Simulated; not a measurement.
# F6CoTl2Mo, r2SCAN: a self-consistent calculation at fixed positions

Program: an electronic-structure code (development build), plane waves with its own PAW datasets. The cell is a known structure type with other elements put in, at an estimated volume. It was generated, and needn't be a real material.

## Input

Lengths are in Å, energies in eV and positions fractional. Keys for the starting density, mixing and convergence are left out.

```yaml
crystal:
  lattice:
    - [0.0, 4.284743, 4.284743]
    - [4.284743, 0.0, 4.284743]
    - [4.284743, 4.284743, 0.0]
  atoms:
    - { symbol: F, position: [0.773, 0.227, 0.227] }
    - { symbol: F, position: [0.227, 0.773, 0.227] }
    - { symbol: F, position: [0.227, 0.773, 0.773] }
    - { symbol: F, position: [0.773, 0.227, 0.773] }
    - { symbol: F, position: [0.227, 0.227, 0.773] }
    - { symbol: F, position: [0.773, 0.773, 0.227] }
    - { symbol: Co, position: [0.5, 0.5, 0.5] }
    - { symbol: Tl, position: [0.25, 0.25, 0.25] }
    - { symbol: Tl, position: [0.75, 0.75, 0.75] }
    - { symbol: Mo, position: [0.0, 0.0, 0.0] }
kpoints:
  mp_grid: { grid: [4, 4, 4], shift: [0.0, 0.0, 0.0] }
magnetization:
  spin_polarized: false
scf:
  occupations: { method: fermi_dirac }
  lower_state_search: "off"
hamiltonian:
  pseudopotentials: { kind: paw }
  xc: r2scan
basis:
  ecutwfc: 500
```

## Result

- Free energy: -37873.0145 eV per cell, -3787.3015 eV per atom (its zero depends on the PAW datasets)
- Energy extrapolated to zero smearing: -37872.6806 eV per cell
- Valence electrons: 99
- k-points at the start of the run: 8
- Spin: not polarised

Electrons near each atom are the smooth valence density's integral over a sphere (radii in Å: F 0.96, Co 1.39, Tl 1.40, Mo 1.40). The spheres may overlap, only waves up to 11 Å⁻¹ are summed, and the values aren't ionic charges.

| Atom | Electrons |
|---|---|
| F 1 | 6.76 |
| F 2 | 6.76 |
| F 3 | 6.76 |
| F 4 | 6.76 |
| F 5 | 6.76 |
| F 6 | 6.76 |
| Co 7 | 15.91 |
| Tl 8 | 11.15 |
| Tl 9 | 11.15 |
| Mo 10 | 13.49 |

Long-wave Fourier components of the smooth valence density, as its integral over the cell times exp(-iG·r), in electrons:

| h k l | d, Å | Re | Im |
|---|---|---|---|
| 0 0 1 | 4.948 | 1.38 | 0.00 |
| 0 1 0 | 4.948 | 1.38 | 0.00 |
| 1 0 0 | 4.948 | 1.38 | 0.00 |
| 1 1 1 | 4.948 | 1.38 | 0.00 |
| 0 1 1 | 4.285 | 19.1 | 0.00 |
| 1 0 1 | 4.285 | 19.1 | 0.00 |
| 1 1 0 | 4.285 | 19.1 | 0.00 |
| 0 1 -1 | 3.030 | 24.3 | 0.00 |
| 1 0 -1 | 3.030 | 24.3 | 0.00 |
| 1 1 2 | 3.030 | 24.3 | 0.00 |
| 1 2 1 | 3.030 | 24.3 | 0.00 |
| 1 -1 0 | 3.030 | 24.3 | 0.00 |
| 2 1 1 | 3.030 | 24.3 | 0.00 |
| 0 1 2 | 2.584 | -6.50 | 0.00 |

This state isn't known to be the ground state.
